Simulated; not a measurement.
# SmN, PBE +U with spin-orbit coupling: a self-consistent calculation at fixed positions

Program: an electronic-structure code (development build), plane waves with its own PAW datasets. The cell is a known structure type with other elements put in, at an estimated volume. It was generated, and needn't be a real material.

## Input

Lengths are in Å, energies in eV and positions fractional. Keys for the starting density, mixing and convergence are left out.

```yaml
crystal:
  lattice:
    - [0.0, 2.41017189, 2.41017189]
    - [2.41017189, 0.0, 2.41017189]
    - [2.41017189, 2.41017189, 0.0]
  atoms:
    - { symbol: Sm, position: [0.0, 0.0, 0.0] }
    - { symbol: "N", position: [0.5, 0.5, 0.5] }
kpoints:
  mp_grid: { grid: [6, 6, 6], shift: [0.0, 0.0, 0.0] }
magnetization:
  noncollinear: true
  spin_orbit: true
scf:
  occupations: { method: fermi_dirac, width: 0.0105 }
hamiltonian:
  pseudopotentials: { kind: paw_fr }
  xc: pbe
  hubbard:
    projectors: all-electron-ortho-atomic
    sites: [{ species: Sm, l: f, u_eff: 6.0 }]
basis:
  ecutwfc: 420
```

## Result

- Free energy: -8633.5104 eV per cell, -4316.7552 eV per atom (its zero depends on the PAW datasets)
- Energy extrapolated to zero smearing: -8633.5093 eV per cell
- Valence electrons: 21
- k-points at the start of the run: 112 (the crystal's symmetry wasn't imposed)
- Spin: spinor wavefunctions, with every site's spin moment under 0.01 μB

Electrons near each atom are the smooth valence density's integral over a sphere (radii in Å: Sm 1.40, N 1.02). The spheres may overlap, only waves up to 11 Å⁻¹ are summed, and the values aren't ionic charges.

| Atom | Electrons |
|---|---|
| Sm 1 | 13.97 |
| N 2 | 4.90 |

Eigenvalues of the Hubbard occupation matrices (spin and orbital together):

- Sm 1 4f: 0.00 0.00 0.01 0.01 0.01 0.01 0.02 0.02 0.61 0.61 0.99 0.99 0.99 0.99

Long-wave Fourier components of the smooth valence density, as its integral over the cell times exp(-iG·r), in electrons:

| h k l | d, Å | Re | Im |
|---|---|---|---|
| 0 0 1 | 2.783 | 4.75 | 0.00 |
| 0 1 0 | 2.783 | 4.75 | 0.00 |
| 1 0 0 | 2.783 | 4.75 | 0.00 |
| 1 1 1 | 2.783 | 4.73 | 0.00 |
| 0 1 1 | 2.410 | 9.57 | 0.00 |
| 1 0 1 | 2.410 | 9.57 | 0.00 |
| 1 1 0 | 2.410 | 9.57 | 0.00 |
| 0 1 -1 | 1.704 | 5.04 | 0.00 |
| 1 0 -1 | 1.704 | 5.04 | 0.00 |
| 1 1 2 | 1.704 | 5.04 | 0.00 |
| 1 2 1 | 1.704 | 5.04 | 0.00 |
| 1 -1 0 | 1.704 | 5.04 | 0.00 |
| 2 1 1 | 1.704 | 5.04 | 0.00 |
| 0 1 2 | 1.453 | 1.44 | 0.00 |

A later search on this cell and these settings reached a state 2307 meV per atom lower, so the state above isn't the ground state. An open f shell has many self-consistent states, and a run often ends in a higher one.
